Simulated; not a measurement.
# Ca4Se4, PBE: a self-consistent calculation at fixed positions

Program: an electronic-structure code (development build), plane waves with its own PAW datasets. The cell is disordered. It was generated, and needn't be a real material.

## Input

Lengths are in Å, energies in eV and positions fractional. Keys for the starting density, mixing and convergence are left out.

```yaml
crystal:
  lattice:
    - [7.276515, 1.17805, -0.132102]
    - [0.138105, 5.697613, 0.497292]
    - [1.26813, 2.054787, 5.836823]
  atoms:
    - { symbol: Ca, position: [0.112422, 0.874362, 0.791774] }
    - { symbol: Ca, position: [0.537795, 0.386505, 0.083306] }
    - { symbol: Ca, position: [0.93084, 0.912993, 0.325651] }
    - { symbol: Ca, position: [0.706844, 0.367346, 0.544752] }
    - { symbol: Se, position: [0.25567, 0.40253, 0.516153] }
    - { symbol: Se, position: [0.356296, 0.883147, 0.302302] }
    - { symbol: Se, position: [0.957277, 0.383729, 0.861774] }
    - { symbol: Se, position: [0.538806, 0.874438, 0.633929] }
kpoints:
  mp_grid: { grid: [3, 4, 3], shift: [0.5, 0.5, 0.5] }
magnetization:
  spin_polarized: false
scf:
  occupations: { method: fermi_dirac }
  lower_state_search: "off"
hamiltonian:
  pseudopotentials: { kind: paw }
  xc: pbe
basis:
  ecutwfc: 420
```

## Result

- Free energy: -29149.5085 eV per cell, -3643.6886 eV per atom (its zero depends on the PAW datasets)
- Energy extrapolated to zero smearing: -29149.4086 eV per cell
- Valence electrons: 104
- k-points at the start of the run: 18
- Spin: not polarised

Electrons near each atom are the smooth valence density's integral over a sphere (radii in Å: Ca 1.40, Se 1.40). The spheres may overlap, only waves up to 11 Å⁻¹ are summed, and the values aren't ionic charges.

| Atom | Electrons |
|---|---|
| Ca 1 | 8.40 |
| Ca 2 | 8.41 |
| Ca 3 | 8.44 |
| Ca 4 | 8.42 |
| Se 5 | 14.97 |
| Se 6 | 14.94 |
| Se 7 | 14.99 |
| Se 8 | 14.99 |

Long-wave Fourier components of the smooth valence density, as its integral over the cell times exp(-iG·r), in electrons:

| h k l | d, Å | Re | Im |
|---|---|---|---|
| 1 0 0 | 7.135 | -6.14 | -10.6 |
| 0 0 1 | 5.672 | -21.4 | 8.25 |
| 0 1 0 | 5.196 | -0.49 | 0.55 |
| 1 0 1 | 4.882 | 6.82 | 19.8 |
| 0 1 1 | 4.874 | -0.29 | -17.3 |
| 1 1 1 | 4.577 | 16.7 | -20.0 |
| 1 1 0 | 4.408 | -0.99 | -13.7 |
| 1 0 -1 | 4.099 | 21.3 | -1.17 |
| 1 -1 0 | 4.019 | -15.1 | 5.78 |
| 1 -1 -1 | 3.634 | 7.71 | -4.29 |
| 2 0 0 | 3.567 | 11.4 | 5.46 |
| 2 0 1 | 3.295 | 39.3 | 9.93 |
| 2 1 1 | 3.285 | -3.86 | -5.09 |
| 0 1 -1 | 3.259 | -11.1 | 3.06 |

This state isn't known to be the ground state.
